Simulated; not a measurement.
# CdEu, a composed functional: a self-consistent calculation at fixed positions

Program: an electronic-structure code (development build), plane waves with its own PAW datasets. The cell is a known structure type with other elements put in, then strained and with its atoms displaced. It was generated, and needn't be a real material.

## Input

Lengths are in Å, energies in eV and positions fractional. Keys for the starting density, mixing and convergence are left out.

```yaml
crystal:
  lattice:
    - [3.927775, 0.001492, -0.051463]
    - [0.001492, 3.852766, 0.032424]
    - [-0.051463, 0.032424, 3.966565]
  atoms:
    - { symbol: Cd, position: [0.503377, 0.505411, 0.501593] }
    - { symbol: Eu, position: [0.020661, 0.027992, 0.020168] }
kpoints:
  mp_grid: { grid: [5, 5, 5], shift: [0.0, 0.0, 0.5] }
magnetization:
  spin_polarized: false
scf:
  occupations: { method: fermi_dirac }
  lower_state_search: standard
hamiltonian:
  pseudopotentials: { kind: paw }
  xc: { exchange: r2scan, correlation: pbe }
basis:
  ecutwfc: 500
```

## Result

- Free energy: -17040.1235 eV per cell, -8520.0618 eV per atom (its zero depends on the PAW datasets)
- Energy extrapolated to zero smearing: -17040.0554 eV per cell
- Valence electrons: 37
- k-points at the start of the run: 63
- Spin: not polarised

Electrons near each atom are the smooth valence density's integral over a sphere (radii in Å: Cd 1.40, Eu 1.40). The spheres may overlap, only waves up to 11 Å⁻¹ are summed, and the values aren't ionic charges.

| Atom | Electrons |
|---|---|
| Cd 1 | 18.75 |
| Eu 2 | 14.64 |

Long-wave Fourier components of the smooth valence density, as its integral over the cell times exp(-iG·r), in electrons:

| h k l | d, Å | Re | Im |
|---|---|---|---|
| 0 0 1 | 3.965 | -4.09 | -1.34 |
| 1 0 0 | 3.927 | -4.12 | -1.19 |
| 0 1 0 | 3.852 | -4.19 | -1.50 |
| 1 0 -1 | 2.827 | 21.9 | -0.17 |
| 0 1 1 | 2.786 | 21.3 | -3.22 |
| 1 0 1 | 2.754 | 21.2 | -2.63 |
| 1 1 0 | 2.752 | 21.0 | -3.35 |
| 1 -1 0 | 2.748 | 21.4 | 0.57 |
| 0 1 -1 | 2.740 | 21.4 | -0.73 |
| 1 -1 -1 | 2.291 | -3.45 | 1.02 |
| 1 1 -1 | 2.267 | -3.44 | -0.81 |
| 1 1 1 | 2.254 | -3.96 | -2.33 |
| 1 -1 1 | 2.228 | -3.34 | -0.60 |
| 0 0 2 | 1.983 | 14.8 | -1.65 |

This state isn't known to be the ground state.
